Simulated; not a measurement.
# Ga2As2Zn, r2SCAN: a self-consistent calculation at fixed positions

Program: an electronic-structure code (development build), plane waves with its own PAW datasets. The cell is a known structure type with other elements put in, at an estimated volume. It was generated, and needn't be a real material.

## Input

Lengths are in Å, energies in eV and positions fractional. Keys for the starting density, mixing and convergence are left out.

```yaml
crystal:
  lattice:
    - [4.215382, 0.0, 0.0]
    - [-2.107691, 3.65063, 0.0]
    - [0.0, 0.0, 6.758597]
  atoms:
    - { symbol: Ga, position: [0.3333, 0.6667, 0.36944] }
    - { symbol: Ga, position: [0.6667, 0.3333, 0.63056] }
    - { symbol: As, position: [0.3333, 0.6667, 0.76793] }
    - { symbol: As, position: [0.6667, 0.3333, 0.23207] }
    - { symbol: Zn, position: [0.0, 0.0, 0.0] }
kpoints:
  mp_grid: { grid: [5, 5, 3], shift: [0.0, 0.0, 0.0] }
magnetization:
  spin_polarized: false
scf:
  occupations: { method: cold, width: 0.0259 }
  lower_state_search: "off"
hamiltonian:
  pseudopotentials: { kind: paw }
  xc: r2scan
basis:
  ecutwfc: 500
```

## Result

- Free energy: -20635.2260 eV per cell, -4127.0452 eV per atom (its zero depends on the PAW datasets)
- Energy extrapolated to zero smearing: -20635.2257 eV per cell
- Valence electrons: 68
- k-points at the start of the run: 24
- Spin: not polarised

Electrons near each atom are the smooth valence density's integral over a sphere (radii in Å: Ga 1.40, As 1.40, Zn 1.40). The spheres may overlap, only waves up to 11 Å⁻¹ are summed, and the values aren't ionic charges.

| Atom | Electrons |
|---|---|
| Ga 1 | 11.95 |
| Ga 2 | 11.95 |
| As 3 | 14.09 |
| As 4 | 14.09 |
| Zn 5 | 10.96 |

Long-wave Fourier components of the smooth valence density, as its integral over the cell times exp(-iG·r), in electrons:

| h k l | d, Å | Re | Im |
|---|---|---|---|
| 0 0 1 | 6.759 | -2.08 | 0.00 |
| 0 1 0 | 3.651 | -12.0 | 0.00 |
| 1 0 0 | 3.651 | -12.0 | 0.00 |
| 1 -1 0 | 3.651 | -12.0 | 0.00 |
| 0 0 2 | 3.379 | -13.5 | 0.00 |
| 0 1 1 | 3.212 | 7.77 | 0.00 |
| 0 1 -1 | 3.212 | 20.2 | 0.00 |
| 1 0 1 | 3.212 | 20.2 | 0.00 |
| 1 0 -1 | 3.212 | 7.77 | 0.00 |
| 1 -1 1 | 3.212 | 7.78 | 0.00 |
| 1 -1 -1 | 3.212 | 20.2 | 0.00 |
| 0 1 2 | 2.480 | -0.79 | 0.00 |
| 0 1 -2 | 2.480 | 33.9 | 0.00 |
| 1 0 2 | 2.480 | 33.9 | 0.00 |

This state isn't known to be the ground state.
